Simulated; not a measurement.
# Se4Cd2O10, r2SCAN: a self-consistent calculation at fixed positions

Program: an electronic-structure code (development build), plane waves with its own PAW datasets. The cell is a known structure type with other elements put in, then strained and with its atoms displaced. It was generated, and needn't be a real material.

## Input

Lengths are in Å, energies in eV and positions fractional. Keys for the starting density, mixing and convergence are left out.

```yaml
crystal:
  lattice:
    - [-0.029763, 5.189811, -0.002347]
    - [6.473402, -2.632757, 0.024952]
    - [3.08707, -0.014688, -7.733057]
  atoms:
    - { symbol: Se, position: [0.199997, 0.28571, 0.174008] }
    - { symbol: Se, position: [0.909064, 0.725681, 0.322474] }
    - { symbol: Se, position: [0.772254, 0.717427, 0.826612] }
    - { symbol: Se, position: [0.10425, 0.298759, 0.6631] }
    - { symbol: Cd, position: [0.526765, 0.016236, 0.486722] }
    - { symbol: Cd, position: [0.491421, 0.99704, 0.000441] }
    - { symbol: O, position: [0.887498, 0.005776, 0.260623] }
    - { symbol: O, position: [0.10175, 0.994805, 0.76133] }
    - { symbol: O, position: [0.386355, 0.240864, 0.337231] }
    - { symbol: O, position: [0.138299, 0.761342, 0.159927] }
    - { symbol: O, position: [0.60672, 0.761241, 0.668722] }
    - { symbol: O, position: [0.853542, 0.255234, 0.836903] }
    - { symbol: O, position: [0.403845, 0.245598, 0.01062] }
    - { symbol: O, position: [0.15216, 0.741766, 0.473495] }
    - { symbol: O, position: [0.595772, 0.75417, 0.977102] }
    - { symbol: O, position: [0.860614, 0.268031, 0.521504] }
kpoints:
  mp_grid: { grid: [4, 3, 3], shift: [0.0, 0.0, 0.5] }
magnetization:
  spin_polarized: false
scf:
  occupations: { method: fermi_dirac }
  lower_state_search: "off"
hamiltonian:
  pseudopotentials: { kind: paw }
  xc: r2scan
basis:
  ecutwfc: 500
```

## Result

- Free energy: -44120.5752 eV per cell, -2757.5360 eV per atom (its zero depends on the PAW datasets)
- Energy extrapolated to zero smearing: -44120.5752 eV per cell
- Valence electrons: 164
- k-points at the start of the run: 19
- Spin: not polarised

Electrons near each atom are the smooth valence density's integral over a sphere (radii in Å: Se 1.40, Cd 1.40, O 0.95). The spheres may overlap, only waves up to 11 Å⁻¹ are summed, and the values aren't ionic charges.

| Atom | Electrons |
|---|---|
| Se 1 | 15.81 |
| Se 2 | 16.01 |
| Se 3 | 16.70 |
| Se 4 | 15.63 |
| Cd 5 | 18.92 |
| Cd 6 | 19.09 |
| O 7 | 5.68 |
| O 8 | 5.62 |
| O 9 | 5.81 |
| O 10 | 5.80 |
| O 11 | 5.94 |
| O 12 | 5.66 |
| O 13 | 5.66 |
| O 14 | 5.68 |
| O 15 | 5.81 |
| O 16 | 5.76 |

Long-wave Fourier components of the smooth valence density, as its integral over the cell times exp(-iG·r), in electrons:

| h k l | d, Å | Re | Im |
|---|---|---|---|
| 0 0 1 | 7.744 | -0.05 | -1.73 |
| 0 1 0 | 6.007 | 34.4 | -0.92 |
| 0 1 1 | 5.913 | 0.98 | -0.13 |
| 1 -1 0 | 4.783 | 3.13 | 2.98 |
| 1 0 0 | 4.745 | -1.13 | 1.50 |
| 1 -1 -1 | 4.363 | 32.1 | -4.01 |
| 1 0 1 | 4.338 | -32.0 | -4.24 |
| 0 1 -1 | 4.076 | 1.89 | 5.92 |
| 0 1 2 | 3.990 | -0.44 | 1.79 |
| 0 0 2 | 3.872 | 4.04 | 3.96 |
| 1 -1 1 | 3.828 | -5.63 | -1.25 |
| 1 0 -1 | 3.806 | 2.08 | -0.31 |
| 1 -2 -1 | 3.307 | -21.5 | -4.97 |
| 1 1 1 | 3.270 | 23.1 | -6.18 |

This state isn't known to be the ground state.
